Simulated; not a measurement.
# Cs2TeBr6, PBE: a self-consistent calculation at fixed positions

Program: an electronic-structure code (development build), plane waves with its own PAW datasets. The cell is a slab in vacuum. It was generated, and needn't be a real material.

## Input

Lengths are in Å, energies in eV and positions fractional. Keys for the starting density, mixing and convergence are left out.

```yaml
crystal:
  lattice:
    - [10.854381, 0.0, 0.0]
    - [-0.059795, 7.570841, 0.0]
    - [0.0, 0.0, 19.00546256]
  atoms:
    - { symbol: Cs, position: [0.632331, 0.892656, 0.54782579] }
    - { symbol: Cs, position: [0.108881, 0.900893, 0.54158827] }
    - { symbol: Te, position: [0.373691, 0.389038, 0.53378081] }
    - { symbol: Br, position: [0.615893, 0.423171, 0.54611038] }
    - { symbol: Br, position: [0.377638, 0.632565, 0.4665604] }
    - { symbol: Br, position: [0.086224, 0.350156, 0.55276016] }
    - { symbol: Br, position: [0.841085, 0.612223, 0.44723984] }
    - { symbol: Br, position: [0.87389, 0.112765, 0.44786259] }
    - { symbol: Br, position: [0.394634, 0.165588, 0.44822457] }
kpoints:
  mp_grid: { grid: [2, 3, 1], shift: [0.0, 0.5, 0.0] }
magnetization:
  spin_polarized: false
scf:
  occupations: { method: methfessel_paxton, width: 0.0681 }
  lower_state_search: "off"
hamiltonian:
  pseudopotentials: { kind: paw }
  xc: pbe
efield:
  axis: 3
  dipole_correction: true
basis:
  ecutwfc: 420
```

## Result

- Free energy: -35024.8981 eV per cell, -3891.6553 eV per atom (its zero depends on the PAW datasets)
- Energy extrapolated to zero smearing: -35024.8981 eV per cell
- Valence electrons: 76
- k-points at the start of the run: 4
- Spin: not polarised

Electrons near each atom are the smooth valence density's integral over a sphere (radii in Å: Cs 1.40, Te 1.40, Br 1.40). The spheres may overlap, only waves up to 11 Å⁻¹ are summed, and the values aren't ionic charges.

| Atom | Electrons |
|---|---|
| Cs 1 | 6.68 |
| Cs 2 | 6.67 |
| Te 3 | 14.24 |
| Br 4 | 6.02 |
| Br 5 | 6.26 |
| Br 6 | 5.97 |
| Br 7 | 5.92 |
| Br 8 | 5.96 |
| Br 9 | 6.15 |

Long-wave Fourier components of the smooth valence density, as the integral over the cell of the density times exp(-iG·r), in electrons:

| h k l | d, Å | Re | Im |
|---|---|---|---|
| 0 0 1 | 19.006 | -71.3 | 3.99 |
| 1 0 0 | 10.854 | -10.2 | -6.82 |
| 0 0 2 | 9.503 | 58.6 | -7.36 |
| 1 0 1 | 9.425 | 12.9 | 4.98 |
| 1 0 -1 | 9.425 | 7.02 | 8.74 |
| 0 1 0 | 7.571 | -9.78 | -9.33 |
| 1 0 2 | 7.150 | -14.6 | -3.45 |
| 1 0 -2 | 7.150 | -4.06 | -10.4 |
| 0 1 1 | 7.033 | 10.8 | 6.63 |
| 0 1 -1 | 7.033 | 8.12 | 10.9 |
| 0 0 3 | 6.335 | -41.2 | 9.67 |
| 1 -1 0 | 6.233 | 18.2 | 2.13 |
| 1 1 0 | 6.187 | 1.91 | 11.0 |
| 1 -1 1 | 5.922 | -19.0 | 0.87 |

This state isn't known to be the ground state.
